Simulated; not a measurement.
# LuB2Co3, a composed functional: a self-consistent calculation at fixed positions

Program: an electronic-structure code (development build), plane waves with its own PAW datasets. The cell is strained, with displaced atoms. It was generated, and needn't be a real material.

## Input

Lengths are in Å, energies in eV and positions fractional. Keys for the starting density, mixing and convergence are left out.

```yaml
crystal:
  lattice:
    - [4.881915, -0.042274, 0.024023]
    - [-2.477567, 4.158012, 0.026916]
    - [0.014703, 0.02751, 2.948923]
  atoms:
    - { symbol: Lu, position: [0.989836, 0.990858, 0.993327] }
    - { symbol: B, position: [0.330244, 0.659701, 0.984753] }
    - { symbol: B, position: [0.656998, 0.332118, 0.007662] }
    - { symbol: Co, position: [0.499858, 0.992709, 0.518365] }
    - { symbol: Co, position: [0.506186, 0.505693, 0.501718] }
    - { symbol: Co, position: [0.991801, 0.489705, 0.495235] }
kpoints:
  mp_grid: { grid: [4, 4, 6], shift: [0.5, 0.5, 0.5] }
magnetization:
  spin_polarized: false
scf:
  occupations: { method: methfessel_paxton, width: 0.0177 }
  lower_state_search: "off"
hamiltonian:
  pseudopotentials: { kind: paw }
  xc:
    exchange: { pbe: { weight: 1.0, kappa: 1.035, mu: 0.1658 } }
    correlation: pbesol
basis:
  ecutwfc: 420
```

## Result

- Free energy: -30322.0225 eV per cell, -5053.6704 eV per atom (its zero depends on the PAW datasets)
- Energy extrapolated to zero smearing: -30322.0224 eV per cell
- Valence electrons: 82
- k-points at the start of the run: 48
- Spin: not polarised

Electrons near each atom are the smooth valence density's integral over a sphere (radii in Å: Lu 1.40, B 1.15, Co 1.39). The spheres may overlap, only waves up to 11 Å⁻¹ are summed, and the values aren't ionic charges.

| Atom | Electrons |
|---|---|
| Lu 1 | 23.23 |
| B 2 | 3.31 |
| B 3 | 3.30 |
| Co 4 | 17.73 |
| Co 5 | 17.74 |
| Co 6 | 17.69 |

Long-wave Fourier components of the smooth valence density, as its integral over the cell times exp(-iG·r), in electrons:

| h k l | d, Å | Re | Im |
|---|---|---|---|
| 1 -1 0 | 4.237 | 3.93 | 0.90 |
| 1 0 0 | 4.172 | 3.62 | 2.51 |
| 0 1 0 | 4.136 | 3.66 | 1.35 |
| 0 0 1 | 2.948 | -17.8 | 2.01 |
| 2 -1 0 | 2.441 | 5.53 | 0.71 |
| 1 0 1 | 2.429 | 25.1 | -1.24 |
| 0 1 1 | 2.422 | 24.8 | 2.74 |
| 1 -1 -1 | 2.421 | 25.2 | -0.29 |
| 1 -1 1 | 2.419 | 24.8 | -0.77 |
| 1 -2 0 | 2.419 | 5.49 | -0.98 |
| 1 0 -1 | 2.387 | 24.6 | 1.05 |
| 1 1 0 | 2.383 | 5.30 | -0.72 |
| 0 1 -1 | 2.380 | 25.0 | -1.45 |
| 2 -2 0 | 2.118 | 42.5 | -1.08 |

This state isn't known to be the ground state.
